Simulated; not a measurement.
# ReAuO2, a composed functional: a self-consistent calculation at fixed positions

Program: an electronic-structure code (development build), plane waves with its own PAW datasets. The cell is a known structure type with other elements put in, at an estimated volume. It was generated, and needn't be a real material.

## Input

Lengths are in Å, energies in eV and positions fractional. Keys for the starting density, mixing and convergence are left out.

```yaml
crystal:
  lattice:
    - [3.824803, 0.0, 0.0]
    - [0.0, 3.824803, 0.0]
    - [0.0, 0.0, 3.297442]
  atoms:
    - { symbol: Re, position: [0.5, 0.5, 0.5], spin: 2.0 }
    - { symbol: Au, position: [0.0, 0.0, 0.0] }
    - { symbol: O, position: [0.5, 0.0, 0.0] }
    - { symbol: O, position: [0.0, 0.5, 0.0] }
kpoints:
  mp_grid: { grid: [5, 5, 6], shift: [0, 0, 0] }
magnetization:
  spin_polarized: true
scf:
  occupations: { method: fermi_dirac, width: 0.0116 }
hamiltonian:
  pseudopotentials: { kind: paw }
  xc:
    exchange: pbe
    correlation: pbe
    exx: { coeff: 0.15, omega: 0.146 }
basis:
  ecutwfc: 420
```

## Result

- Free energy: -25143.2756 eV per cell, -6285.8189 eV per atom (its zero depends on the PAW datasets)
- Energy extrapolated to zero smearing: -25143.2754 eV per cell
- Valence electrons: 46
- k-points at the start of the run: 24
- Spin: collinear
- Total spin moment of the cell: about 4.8 μB

Electrons near each atom are the smooth valence density's integral over a sphere (radii in Å: Re 1.40, Au 1.40, O 0.95). The spheres may overlap, only waves up to 11 Å⁻¹ are summed, and the values aren't ionic charges. The spin moments are the program's own, from other spheres that don't overlap.

| Atom | Electrons | Spin moment, μB |
|---|---|---|
| Re 1 | 13.15 | 3.23 |
| Au 2 | 18.84 | 0.11 |
| O 3 | 5.82 | 0.19 |
| O 4 | 5.82 | 0.19 |

Long-wave Fourier components of the smooth valence density, as its integral over the cell times exp(-iG·r), in electrons:

| h k l | d, Å | Re | Im |
|---|---|---|---|
| 0 1 0 | 3.825 | 3.73 | 0.00 |
| 1 0 0 | 3.825 | 3.73 | 0.00 |
| 0 0 1 | 3.297 | 12.8 | 0.00 |
| 1 1 0 | 2.704 | 9.69 | 0.00 |
| 1 -1 0 | 2.704 | 9.69 | 0.00 |
| 0 1 1 | 2.498 | 16.2 | 0.00 |
| 0 1 -1 | 2.498 | 16.2 | 0.00 |
| 1 0 1 | 2.498 | 16.2 | 0.00 |
| 1 0 -1 | 2.498 | 16.2 | 0.00 |
| 1 1 1 | 2.091 | -3.83 | 0.00 |
| 1 1 -1 | 2.091 | -3.83 | 0.00 |
| 1 -1 1 | 2.091 | -3.83 | 0.00 |
| 1 -1 -1 | 2.091 | -3.83 | 0.00 |
| 0 2 0 | 1.912 | 16.7 | 0.00 |

This state isn't known to be the ground state.
